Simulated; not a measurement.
# Si2N6, HSE06: a self-consistent calculation at fixed positions

Program: an electronic-structure code (development build), plane waves with its own PAW datasets. The cell is a known structure type with other elements put in, at an estimated volume. It was generated, and needn't be a real material.

## Input

Lengths are in Å, energies in eV and positions fractional. Keys for the starting density, mixing and convergence are left out.

```yaml
crystal:
  lattice:
    - [4.094933, 0.0, 0.0]
    - [0.0, 4.094933, 0.0]
    - [0.0, 0.0, 4.094933]
  atoms:
    - { symbol: Si, position: [0.0, 0.0, 0.0] }
    - { symbol: Si, position: [0.5, 0.5, 0.5] }
    - { symbol: "N", position: [0.25, 0.0, 0.5] }
    - { symbol: "N", position: [0.5, 0.75, 0.0] }
    - { symbol: "N", position: [0.75, 0.0, 0.5] }
    - { symbol: "N", position: [0.5, 0.25, 0.0] }
    - { symbol: "N", position: [0.0, 0.5, 0.75] }
    - { symbol: "N", position: [0.0, 0.5, 0.25] }
kpoints:
  mp_grid: { grid: [3, 3, 3], shift: [0, 0, 0] }
magnetization:
  spin_polarized: false
scf:
  occupations: { method: gaussian, width: 0.2125 }
hamiltonian:
  pseudopotentials: { kind: paw }
  xc: hse06
basis:
  ecutwfc: 420
```

## Result

The hybrid ran on the mesh above. Its free energy and density were then corrected to a 5×5×5 mesh, by adding the change that a PBE run showed between the two meshes.

- Free energy: -3551.5940 eV per cell, -443.9493 eV per atom (its zero depends on the PAW datasets)
- Valence electrons: 38
- k-points at the start of the run: 4
- Spin: not polarised

Electrons near each atom are the smooth valence density's integral over a sphere (radii in Å: Si 1.40, N 1.02). The spheres may overlap, only waves up to 11 Å⁻¹ are summed, and the values aren't ionic charges.

| Atom | Electrons |
|---|---|
| Si 1 | 3.30 |
| Si 2 | 3.30 |
| N 3 | 4.50 |
| N 4 | 4.50 |
| N 5 | 4.50 |
| N 6 | 4.50 |
| N 7 | 4.50 |
| N 8 | 4.50 |

Long-wave Fourier components of the smooth valence density, as its integral over the cell times exp(-iG·r), in electrons:

| h k l | d, Å | Re | Im |
|---|---|---|---|
| 0 1 1 | 2.896 | -4.76 | 0.00 |
| 0 1 -1 | 2.896 | -4.76 | 0.00 |
| 1 0 1 | 2.896 | -4.76 | 0.00 |
| 1 0 -1 | 2.896 | -4.76 | 0.00 |
| 1 1 0 | 2.896 | -4.76 | 0.00 |
| 1 -1 0 | 2.896 | -4.76 | 0.00 |
| 0 0 2 | 2.047 | 3.74 | 0.00 |
| 0 2 0 | 2.047 | 3.74 | 0.00 |
| 2 0 0 | 2.047 | 3.74 | 0.00 |
| 0 1 2 | 1.831 | 6.63 | 0.00 |
| 0 1 -2 | 1.831 | 6.63 | 0.00 |
| 0 2 1 | 1.831 | -6.63 | 0.00 |
| 0 2 -1 | 1.831 | -6.63 | 0.00 |
| 1 0 2 | 1.831 | -6.63 | 0.00 |

This state isn't known to be the ground state.
